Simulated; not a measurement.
# Cu2FeSnS4, r2SCAN: a self-consistent calculation at fixed positions

Program: an electronic-structure code (development build), plane waves with its own PAW datasets. The cell matches entry 9004745 of the Crystallography Open Database, at 1.005 times its volume per atom.

## Input

Lengths are in Å, energies in eV and positions fractional. Keys for the starting density, mixing and convergence are left out.

```yaml
crystal:
  lattice:
    - [-2.72911819, 2.72911819, 5.37159771]
    - [2.72911819, -2.72911819, 5.37159771]
    - [2.72911819, 2.72911819, -5.37159771]
  atoms:
    - { symbol: Cu, position: [0.75, 0.25, 0.5] }
    - { symbol: Cu, position: [0.25, 0.75, 0.5] }
    - { symbol: Fe, position: [0.0, 0.0, 0.0] }
    - { symbol: Sn, position: [0.5, 0.5, 0.0] }
    - { symbol: S, position: [0.62593, 0.62593, 0.51162] }
    - { symbol: S, position: [0.37407, 0.88569, 0.0] }
    - { symbol: S, position: [0.11431, 0.11431, 0.48838] }
    - { symbol: S, position: [0.88569, 0.37407, 0.0] }
kpoints:
  mp_grid: { grid: [4, 4, 5], shift: [0.5, 0.5, 0.0] }
magnetization:
  spin_polarized: true
scf:
  occupations: { method: fermi_dirac }
hamiltonian:
  pseudopotentials: { kind: paw }
  xc: r2scan
basis:
  ecutwfc: 500
```

## Result

- Free energy: -27414.0173 eV per cell, -3426.7522 eV per atom (its zero depends on the PAW datasets)
- Energy extrapolated to zero smearing: -27414.0100 eV per cell
- Valence electrons: 92
- k-points at the start of the run: 26
- Spin: collinear
- Total spin moment of the cell: about 4.0 μB

Electrons near each atom are the smooth valence density's integral over a sphere (radii in Å: Cu 1.40, Fe 1.40, Sn 1.40, S 1.32). The spheres may overlap, only waves up to 11 Å⁻¹ are summed, and the values aren't ionic charges. The spin moments are the program's own, from other spheres that don't overlap.

| Atom | Electrons | Spin moment, μB |
|---|---|---|
| Cu 1 | 18.73 | 0.07 |
| Cu 2 | 18.73 | 0.07 |
| Fe 3 | 15.42 | 3.27 |
| Sn 4 | 12.39 | 0.00 |
| S 5 | 5.49 | 0.05 |
| S 6 | 5.49 | 0.05 |
| S 7 | 5.49 | 0.05 |
| S 8 | 5.49 | 0.05 |

Long-wave Fourier components of the smooth valence density, as its integral over the cell times exp(-iG·r), in electrons:

| h k l | d, Å | Re | Im |
|---|---|---|---|
| 1 1 -1 | 5.372 | -10.3 | 0.00 |
| 0 1 0 | 4.866 | 3.31 | 0.00 |
| 0 1 -1 | 4.866 | 3.31 | 0.00 |
| 1 0 0 | 4.866 | 3.31 | 0.00 |
| 1 0 -1 | 4.866 | 3.31 | 0.00 |
| 0 0 1 | 3.860 | -9.67 | 0.00 |
| 1 -1 0 | 3.860 | -9.67 | 0.00 |
| 0 2 -1 | 3.134 | 49.7 | 11.3 |
| 1 1 0 | 3.134 | 49.7 | -11.3 |
| 1 1 -2 | 3.134 | 49.7 | -11.3 |
| 2 0 -1 | 3.134 | 49.7 | 11.3 |
| 1 2 -2 | 2.994 | 2.97 | 0.00 |
| 1 2 -1 | 2.994 | 2.97 | 0.00 |
| 2 1 -2 | 2.994 | 2.97 | 0.00 |

This state isn't known to be the ground state.
